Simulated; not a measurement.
# Br2B2, BLYP: a self-consistent calculation at fixed positions

Program: an electronic-structure code (development build), plane waves with its own PAW datasets. The cell is a known structure type with other elements put in, then strained and with its atoms displaced. It was generated, and needn't be a real material.

## Input

Lengths are in Å, energies in eV and positions fractional. Keys for the starting density, mixing and convergence are left out.

```yaml
crystal:
  lattice:
    - [3.815139, 0.003222, -0.046339]
    - [1.903334, -5.016714, -0.02087]
    - [0.045003, 0.001699, -3.702024]
  atoms:
    - { symbol: Br, position: [0.143403, 0.687531, 0.725092] }
    - { symbol: Br, position: [0.874152, 0.287221, 0.320728] }
    - { symbol: B, position: [0.429285, 0.104897, 0.745674] }
    - { symbol: B, position: [0.529389, 0.88673, 0.235299] }
kpoints:
  mp_grid: { grid: [5, 4, 5], shift: [0.0, 0.5, 0.0] }
magnetization:
  spin_polarized: false
scf:
  occupations: { method: fermi_dirac, width: 0.1432 }
  lower_state_search: "off"
hamiltonian:
  pseudopotentials: { kind: paw }
  xc: blyp
basis:
  ecutwfc: 420
```

## Result

- Free energy: -5896.2377 eV per cell, -1474.0594 eV per atom (its zero depends on the PAW datasets)
- Energy extrapolated to zero smearing: -5896.2056 eV per cell
- Valence electrons: 20
- k-points at the start of the run: 50
- Spin: not polarised

Electrons near each atom are the smooth valence density's integral over a sphere (radii in Å: Br 1.40, B 1.15). The spheres may overlap, only waves up to 11 Å⁻¹ are summed, and the values aren't ionic charges.

| Atom | Electrons |
|---|---|
| Br 1 | 6.00 |
| Br 2 | 6.01 |
| B 3 | 2.14 |
| B 4 | 2.13 |

Long-wave Fourier components of the smooth valence density, as its integral over the cell times exp(-iG·r), in electrons:

| h k l | d, Å | Re | Im |
|---|---|---|---|
| 0 1 0 | 5.018 | 0.20 | -0.13 |
| 0 0 1 | 3.701 | -2.15 | 0.35 |
| 1 0 0 | 3.567 | 1.94 | -0.63 |
| 1 1 0 | 3.563 | 0.87 | -0.33 |
| 0 1 -1 | 2.980 | 4.12 | 1.27 |
| 0 1 1 | 2.977 | -3.10 | 0.38 |
| 1 0 1 | 2.599 | 2.57 | -0.39 |
| 1 1 1 | 2.596 | -4.67 | 0.37 |
| 1 0 -1 | 2.539 | -4.11 | -0.37 |
| 1 1 -1 | 2.539 | 3.11 | 0.50 |
| 1 -1 0 | 2.517 | -4.50 | 0.41 |
| 1 2 0 | 2.513 | -4.65 | -0.54 |
| 0 2 0 | 2.509 | -2.57 | -0.47 |
| 1 -1 1 | 2.098 | 1.99 | -0.27 |

This state isn't known to be the ground state.
